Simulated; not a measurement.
# Pt3Sb, a composed functional: a self-consistent calculation at fixed positions

Program: an electronic-structure code (development build), plane waves with its own PAW datasets. The cell is a known structure type with other elements put in, at an estimated volume. It was generated, and needn't be a real material.

## Input

Lengths are in Å, energies in eV and positions fractional. Keys for the starting density, mixing and convergence are left out.

```yaml
crystal:
  lattice:
    - [3.992721, 0.0, 0.0]
    - [0.0, 3.992721, 0.0]
    - [0.0, 0.0, 3.992721]
  atoms:
    - { symbol: Pt, position: [0.5, 0.5, 0.0] }
    - { symbol: Pt, position: [0.0, 0.5, 0.5] }
    - { symbol: Pt, position: [0.5, 0.0, 0.5] }
    - { symbol: Sb, position: [0.0, 0.0, 0.0] }
kpoints:
  mp_grid: { grid: [5, 5, 5], shift: [0.0, 0.0, 0.0] }
magnetization:
  spin_polarized: false
scf:
  occupations: { method: fermi_dirac }
  lower_state_search: "off"
hamiltonian:
  pseudopotentials: { kind: paw }
  xc:
    exchange: { pbe: { weight: 1.0, kappa: 0.766, mu: 0.2021 } }
    correlation: pbe
basis:
  ecutwfc: 420
```

## Result

- Free energy: -43952.5480 eV per cell, -10988.1370 eV per atom (its zero depends on the PAW datasets)
- Energy extrapolated to zero smearing: -43952.4751 eV per cell
- Valence electrons: 69
- k-points at the start of the run: 10
- Spin: not polarised

Electrons near each atom are the smooth valence density's integral over a sphere (radii in Å: Pt 1.40, Sb 1.40). The spheres may overlap, only waves up to 11 Å⁻¹ are summed, and the values aren't ionic charges.

| Atom | Electrons |
|---|---|
| Pt 1 | 17.14 |
| Pt 2 | 17.14 |
| Pt 3 | 17.14 |
| Sb 4 | 13.23 |

Long-wave Fourier components of the smooth valence density, as the integral over the cell of the density times exp(-iG·r), in electrons:

| h k l | d, Å | Re | Im |
|---|---|---|---|
| 0 0 1 | 3.993 | -2.68 | 0.00 |
| 0 1 0 | 3.993 | -2.68 | 0.00 |
| 1 0 0 | 3.993 | -2.68 | 0.00 |
| 0 1 1 | 2.823 | -1.87 | 0.00 |
| 0 1 -1 | 2.823 | -1.87 | 0.00 |
| 1 0 1 | 2.823 | -1.87 | 0.00 |
| 1 0 -1 | 2.823 | -1.87 | 0.00 |
| 1 1 0 | 2.823 | -1.87 | 0.00 |
| 1 -1 0 | 2.823 | -1.87 | 0.00 |
| 1 1 1 | 2.305 | 30.8 | 0.00 |
| 1 1 -1 | 2.305 | 30.8 | 0.00 |
| 1 -1 1 | 2.305 | 30.8 | 0.00 |
| 1 -1 -1 | 2.305 | 30.8 | 0.00 |
| 0 0 2 | 1.996 | 24.9 | 0.00 |

This state isn't known to be the ground state.
